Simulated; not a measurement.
# Yb2S6La2, PBE: a self-consistent calculation at fixed positions

Program: an electronic-structure code (development build), plane waves with its own PAW datasets. The cell matches entry 1532896 of the Crystallography Open Database, at 0.987 times its volume per atom.

## Input

Lengths are in Å, energies in eV and positions fractional. Keys for the starting density, mixing and convergence are left out.

```yaml
crystal:
  lattice:
    - [3.906722, 0.0, 0.0]
    - [1.953361, -6.28851, 0.0]
    - [0.0, 0.0, -9.472592]
  atoms:
    - { symbol: Yb, position: [0.0, 0.0, 0.0] }
    - { symbol: Yb, position: [0.0, 0.0, 0.5] }
    - { symbol: S, position: [0.3585, 0.283, 0.9389] }
    - { symbol: S, position: [0.6415, 0.717, 0.4389] }
    - { symbol: S, position: [0.6415, 0.717, 0.0611] }
    - { symbol: S, position: [0.3585, 0.283, 0.5611] }
    - { symbol: S, position: [0.0835, 0.833, 0.75] }
    - { symbol: S, position: [0.9165, 0.167, 0.25] }
    - { symbol: La, position: [0.74651, 0.50698, 0.75] }
    - { symbol: La, position: [0.25349, 0.49302, 0.25] }
kpoints:
  mp_grid: { grid: [5, 3, 2], shift: [0.0, 0.5, 0.0] }
magnetization:
  spin_polarized: false
scf:
  occupations: { method: fermi_dirac }
  lower_state_search: "off"
hamiltonian:
  pseudopotentials: { kind: paw }
  xc: pbe
basis:
  ecutwfc: 420
```

## Result

- Free energy: -45522.0411 eV per cell, -4552.2041 eV per atom (its zero depends on the PAW datasets)
- Energy extrapolated to zero smearing: -45521.8267 eV per cell
- Valence electrons: 106
- k-points at the start of the run: 16
- Spin: not polarised

Electrons near each atom are the smooth valence density's integral over a sphere (radii in Å: Yb 1.40, S 1.32, La 1.40). The spheres may overlap, only waves up to 11 Å⁻¹ are summed, and the values aren't ionic charges.

| Atom | Electrons |
|---|---|
| Yb 1 | 22.10 |
| Yb 2 | 22.10 |
| S 3 | 5.37 |
| S 4 | 5.37 |
| S 5 | 5.37 |
| S 6 | 5.37 |
| S 7 | 5.47 |
| S 8 | 5.47 |
| La 9 | 8.16 |
| La 10 | 8.16 |

Long-wave Fourier components of the smooth valence density, as its integral over the cell times exp(-iG·r), in electrons:

| h k l | d, Å | Re | Im |
|---|---|---|---|
| 0 1 0 | 6.288 | 27.2 | 0.00 |
| 0 1 1 | 5.239 | -1.97 | 0.00 |
| 0 1 -1 | 5.239 | 1.97 | 0.00 |
| 0 0 2 | 4.736 | 30.0 | 0.00 |
| 0 1 2 | 3.783 | 42.0 | 0.00 |
| 0 1 -2 | 3.783 | 42.0 | 0.00 |
| 1 0 0 | 3.731 | 33.4 | 0.00 |
| 1 1 0 | 3.731 | 33.4 | 0.00 |
| 1 0 1 | 3.471 | -2.65 | 0.00 |
| 1 0 -1 | 3.471 | 2.65 | 0.00 |
| 1 1 1 | 3.471 | 2.65 | 0.00 |
| 1 1 -1 | 3.471 | -2.65 | 0.00 |
| 0 2 0 | 3.144 | 28.7 | 0.00 |
| 0 2 1 | 2.984 | -5.49 | 0.00 |

This state isn't known to be the ground state.
